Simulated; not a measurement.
# P2Ni2Y, r2SCAN: a self-consistent calculation at fixed positions

Program: an electronic-structure code (development build), plane waves with its own PAW datasets. The cell matches entry 1538586 of the Crystallography Open Database, at 0.987 times its volume per atom.

## Input

Lengths are in Å, energies in eV and positions fractional. Keys for the starting density, mixing and convergence are left out.

```yaml
crystal:
  lattice:
    - [0.0, 3.842736, 0.0]
    - [3.842736, 0.0, 0.0]
    - [1.921368, 1.921368, -4.646335]
  atoms:
    - { symbol: P, position: [0.375, 0.375, 0.25] }
    - { symbol: P, position: [0.625, 0.625, 0.75] }
    - { symbol: Ni, position: [0.75, 0.25, 0.5] }
    - { symbol: Ni, position: [0.25, 0.75, 0.5] }
    - { symbol: "Y", position: [0.0, 0.0, 0.0] }
kpoints:
  mp_grid: { grid: [5, 5, 4], shift: [0.0, 0.0, 0.5] }
magnetization:
  spin_polarized: false
scf:
  occupations: { method: fermi_dirac, width: 0.01 }
  lower_state_search: "off"
hamiltonian:
  pseudopotentials: { kind: paw }
  xc: r2scan
basis:
  ecutwfc: 500
```

## Result

- Free energy: -17074.0965 eV per cell, -3414.8193 eV per atom (its zero depends on the PAW datasets)
- Energy extrapolated to zero smearing: -17074.0963 eV per cell
- Valence electrons: 57
- k-points at the start of the run: 30
- Spin: not polarised

Electrons near each atom are the smooth valence density's integral over a sphere (radii in Å: P 1.39, Ni 1.38, Y 1.40). The spheres may overlap, only waves up to 11 Å⁻¹ are summed, and the values aren't ionic charges.

| Atom | Electrons |
|---|---|
| P 1 | 5.15 |
| P 2 | 5.15 |
| Ni 3 | 18.35 |
| Ni 4 | 18.35 |
| Y 5 | 9.01 |

Long-wave Fourier components of the smooth valence density, as its integral over the cell times exp(-iG·r), in electrons:

| h k l | d, Å | Re | Im |
|---|---|---|---|
| 0 0 1 | 4.646 | -24.1 | 0.00 |
| 0 1 0 | 3.551 | 2.86 | 0.00 |
| 0 1 1 | 3.551 | 2.86 | 0.00 |
| 1 0 0 | 3.551 | 2.86 | 0.00 |
| 1 0 1 | 3.551 | 2.86 | 0.00 |
| 1 1 1 | 2.717 | -18.6 | 0.00 |
| 1 -1 0 | 2.717 | -18.6 | 0.00 |
| 0 1 2 | 2.412 | 5.25 | 0.00 |
| 0 1 -1 | 2.412 | 5.25 | 0.00 |
| 1 0 2 | 2.412 | 5.25 | 0.00 |
| 1 0 -1 | 2.412 | 5.25 | 0.00 |
| 1 1 0 | 2.346 | 27.4 | 0.00 |
| 1 1 2 | 2.346 | 27.4 | 0.00 |
| 1 -1 1 | 2.346 | 27.4 | 0.00 |

This state isn't known to be the ground state.
